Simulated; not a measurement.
# Sm2Se2Au2, a composed functional +U: a self-consistent calculation at fixed positions

Program: an electronic-structure code (development build), plane waves with its own PAW datasets. The cell is a known structure type with other elements put in, at an estimated volume. It was generated, and needn't be a real material.

## Input

Lengths are in Å, energies in eV and positions fractional. Keys for the starting density, mixing and convergence are left out.

```yaml
crystal:
  lattice:
    - [4.275734, 0.0, 0.0]
    - [0.0, 4.275734, 0.0]
    - [0.0, 0.0, 7.655272]
  atoms:
    - { symbol: Sm, position: [0.25, 0.25, 0.18984], spin: 5.0 }
    - { symbol: Sm, position: [0.75, 0.75, 0.81016], spin: -5.0 }
    - { symbol: Se, position: [0.25, 0.25, 0.6327] }
    - { symbol: Se, position: [0.75, 0.75, 0.3673] }
    - { symbol: Au, position: [0.75, 0.25, 0.0] }
    - { symbol: Au, position: [0.25, 0.75, 0.0] }
kpoints:
  mp_grid: { grid: [4, 4, 3], shift: [0.0, 0.0, 0.5] }
magnetization:
  spin_polarized: true
scf:
  occupations: { method: cold, width: 0.0278 }
hamiltonian:
  pseudopotentials: { kind: paw }
  xc: { exchange: r2scan, correlation: pbesol }
  hubbard:
    sites: [{ species: Sm, l: f, u_eff: 6.05 }]
    projectors: all-electron-ortho-atomic
basis:
  ecutwfc: 500
```

## Result

- Free energy: -53860.8002 eV per cell, -8976.8000 eV per atom (its zero depends on the PAW datasets)
- Energy extrapolated to zero smearing: -53860.8002 eV per cell
- Valence electrons: 102
- k-points at the start of the run: 26 (the crystal's symmetry wasn't imposed)
- Spin: collinear
- Total spin moment of the cell: about 0.0 μB

Electrons near each atom are the smooth valence density's integral over a sphere (radii in Å: Sm 1.40, Se 1.40, Au 1.40). The spheres may overlap, only waves up to 11 Å⁻¹ are summed, and the values aren't ionic charges. The spin moments are the program's own, from other spheres that don't overlap.

| Atom | Electrons | Spin moment, μB |
|---|---|---|
| Sm 1 | 13.89 | 5.01 |
| Sm 2 | 13.89 | -5.01 |
| Se 3 | 14.94 | 0.02 |
| Se 4 | 14.94 | -0.02 |
| Au 5 | 18.36 | 0.00 |
| Au 6 | 18.36 | 0.00 |

Long-wave Fourier components of the smooth valence density, as its integral over the cell times exp(-iG·r), in electrons:

| h k l | d, Å | Re | Im |
|---|---|---|---|
| 0 0 1 | 7.655 | 25.2 | 0.00 |
| 0 0 2 | 3.828 | 10.3 | 0.00 |
| 0 1 1 | 3.733 | -0.69 | 0.00 |
| 0 1 -1 | 3.733 | 0.69 | 0.00 |
| 1 0 1 | 3.733 | -0.69 | 0.00 |
| 1 0 -1 | 3.733 | 0.69 | 0.00 |
| 1 1 0 | 3.023 | -15.4 | -0.01 |
| 1 -1 0 | 3.023 | 15.4 | -0.01 |
| 0 1 2 | 2.852 | -32.3 | -0.02 |
| 0 1 -2 | 2.852 | 32.3 | 0.02 |
| 1 0 2 | 2.852 | -32.3 | 0.00 |
| 1 0 -2 | 2.852 | 32.3 | 0.00 |
| 1 1 1 | 2.812 | 30.1 | -0.01 |
| 1 1 -1 | 2.812 | 30.1 | -0.01 |

This state isn't known to be the ground state. An open f shell has many self-consistent states, and a run often ends in a higher one.
